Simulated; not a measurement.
# Bi4Nd2, PBE: a self-consistent calculation at fixed positions

Program: an electronic-structure code (development build), plane waves with its own PAW datasets. The cell is a known structure type with other elements put in, then strained and with its atoms displaced. It was generated, and needn't be a real material.

## Input

Lengths are in Å, energies in eV and positions fractional. Keys for the starting density, mixing and convergence are left out.

```yaml
crystal:
  lattice:
    - [4.473533, 0.045596, 0.068723]
    - [0.045596, 4.556385, 0.034915]
    - [0.14225, 0.07227, 9.0836]
  atoms:
    - { symbol: Bi, position: [0.968586, 0.998791, 0.989018] }
    - { symbol: Bi, position: [0.5058, 0.507149, 0.998619] }
    - { symbol: Bi, position: [0.50624, 0.98389, 0.629546] }
    - { symbol: Bi, position: [0.989558, 0.515066, 0.382774] }
    - { symbol: Nd, position: [0.496275, 0.995559, 0.265716] }
    - { symbol: Nd, position: [0.038769, 0.504501, 0.73862] }
kpoints:
  mp_grid: { grid: [4, 4, 2], shift: [0.0, 0.5, 0.5] }
magnetization:
  spin_polarized: false
scf:
  occupations: { method: fermi_dirac }
  lower_state_search: "off"
hamiltonian:
  pseudopotentials: { kind: paw }
  xc: pbe
basis:
  ecutwfc: 420
```

## Result

- Free energy: -64248.1020 eV per cell, -10708.0170 eV per atom (its zero depends on the PAW datasets)
- Energy extrapolated to zero smearing: -64247.5344 eV per cell
- Valence electrons: 88
- k-points at the start of the run: 16
- Spin: not polarised

Electrons near each atom are the smooth valence density's integral over a sphere (radii in Å: Bi 1.40, Nd 1.40). The spheres may overlap, only waves up to 11 Å⁻¹ are summed, and the values aren't ionic charges.

| Atom | Electrons |
|---|---|
| Bi 1 | 12.95 |
| Bi 2 | 12.95 |
| Bi 3 | 12.89 |
| Bi 4 | 12.89 |
| Nd 5 | 11.52 |
| Nd 6 | 11.57 |

Long-wave Fourier components of the smooth valence density, as its integral over the cell times exp(-iG·r), in electrons:

| h k l | d, Å | Re | Im |
|---|---|---|---|
| 0 0 1 | 9.080 | 5.68 | 1.87 |
| 0 1 0 | 4.555 | -0.03 | 3.31 |
| 0 0 2 | 4.540 | 3.35 | 2.19 |
| 1 0 0 | 4.471 | -0.47 | 1.17 |
| 0 1 1 | 4.096 | 0.19 | -3.64 |
| 1 0 1 | 4.061 | 1.47 | 5.35 |
| 0 1 -1 | 4.047 | 0.41 | 1.70 |
| 1 0 -1 | 3.963 | -2.43 | -1.70 |
| 0 1 2 | 3.240 | -1.29 | -13.5 |
| 1 0 2 | 3.236 | 0.57 | 19.5 |
| 1 1 0 | 3.223 | -14.0 | 2.32 |
| 0 1 -2 | 3.192 | -1.33 | 13.4 |
| 1 -1 0 | 3.160 | -13.6 | 3.01 |
| 1 0 -2 | 3.138 | 1.81 | -11.5 |

This state isn't known to be the ground state.
